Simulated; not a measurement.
# Sm3In3Mg3, a composed functional: a self-consistent calculation at fixed positions

Program: an electronic-structure code (development build), plane waves with its own PAW datasets. The cell is a slab in vacuum. It was generated, and needn't be a real material.

## Input

Lengths are in Å, energies in eV and positions fractional. Keys for the starting density, mixing and convergence are left out.

```yaml
crystal:
  lattice:
    - [4.847057, 0.0, 0.0]
    - [0.012115, -7.711301, 0.0]
    - [0.0, 0.0, 22.02019692]
  atoms:
    - { symbol: Sm, position: [0.958364, 0.810526, 0.55749063] }
    - { symbol: Sm, position: [0.959746, 0.298939, 0.51765236] }
    - { symbol: Sm, position: [0.99082, 0.645971, 0.38600926] }
    - { symbol: In, position: [0.97028, 0.07165, 0.3870788] }
    - { symbol: Mg, position: [0.482216, 0.941571, 0.46156427] }
    - { symbol: Mg, position: [0.471378, 0.477696, 0.61399074] }
    - { symbol: Mg, position: [0.497934, 0.296296, 0.39521677] }
    - { symbol: In, position: [0.453714, 0.569773, 0.48883473] }
    - { symbol: In, position: [0.451309, 0.087872, 0.59026119] }
kpoints:
  mp_grid: { grid: [4, 3, 1], shift: [0.0, 0.5, 0.0] }
magnetization:
  spin_polarized: false
scf:
  occupations: { method: fermi_dirac }
  lower_state_search: "off"
hamiltonian:
  pseudopotentials: { kind: paw }
  xc: { exchange: { rpw86: 0.74, pbe: 0.26 }, correlation: pbe }
efield:
  axis: 3
  dipole_correction: true
basis:
  ecutwfc: 420
```

## Result

- Free energy: -47550.0382 eV per cell, -5283.3376 eV per atom (its zero depends on the PAW datasets)
- Energy extrapolated to zero smearing: -47549.0374 eV per cell
- Valence electrons: 117
- k-points at the start of the run: 7
- Spin: not polarised

Electrons near each atom are the smooth valence density's integral over a sphere (radii in Å: Sm 1.40, In 1.40, Mg 1.40). The spheres may overlap, only waves up to 11 Å⁻¹ are summed, and the values aren't ionic charges.

| Atom | Electrons |
|---|---|
| Sm 1 | 13.63 |
| Sm 2 | 13.65 |
| Sm 3 | 13.63 |
| In 4 | 11.47 |
| Mg 5 | 8.91 |
| Mg 6 | 8.80 |
| Mg 7 | 8.87 |
| In 8 | 11.61 |
| In 9 | 11.47 |

Long-wave Fourier components of the smooth valence density, as the integral over the cell of the density times exp(-iG·r), in electrons:

| h k l | d, Å | Re | Im |
|---|---|---|---|
| 0 0 1 | 22.020 | -101 | -7.31 |
| 0 0 2 | 11.010 | 59.9 | 8.69 |
| 0 1 0 | 7.711 | -0.64 | -2.41 |
| 0 0 3 | 7.340 | -14.4 | -2.53 |
| 0 1 1 | 7.278 | 1.24 | 1.25 |
| 0 1 -1 | 7.278 | -0.19 | 1.90 |
| 0 1 2 | 6.316 | -1.30 | 0.14 |
| 0 1 -2 | 6.316 | 0.23 | 0.86 |
| 0 0 4 | 5.505 | -16.9 | -7.60 |
| 0 1 3 | 5.317 | 1.61 | -0.65 |
| 0 1 -3 | 5.317 | 1.44 | -4.77 |
| 1 0 0 | 4.847 | 0.78 | 0.17 |
| 1 0 1 | 4.734 | 2.36 | -12.0 |
| 1 0 -1 | 4.734 | -2.43 | 11.6 |

This state isn't known to be the ground state. Spin polarisation was switched off, and a magnetic state may lie much lower.
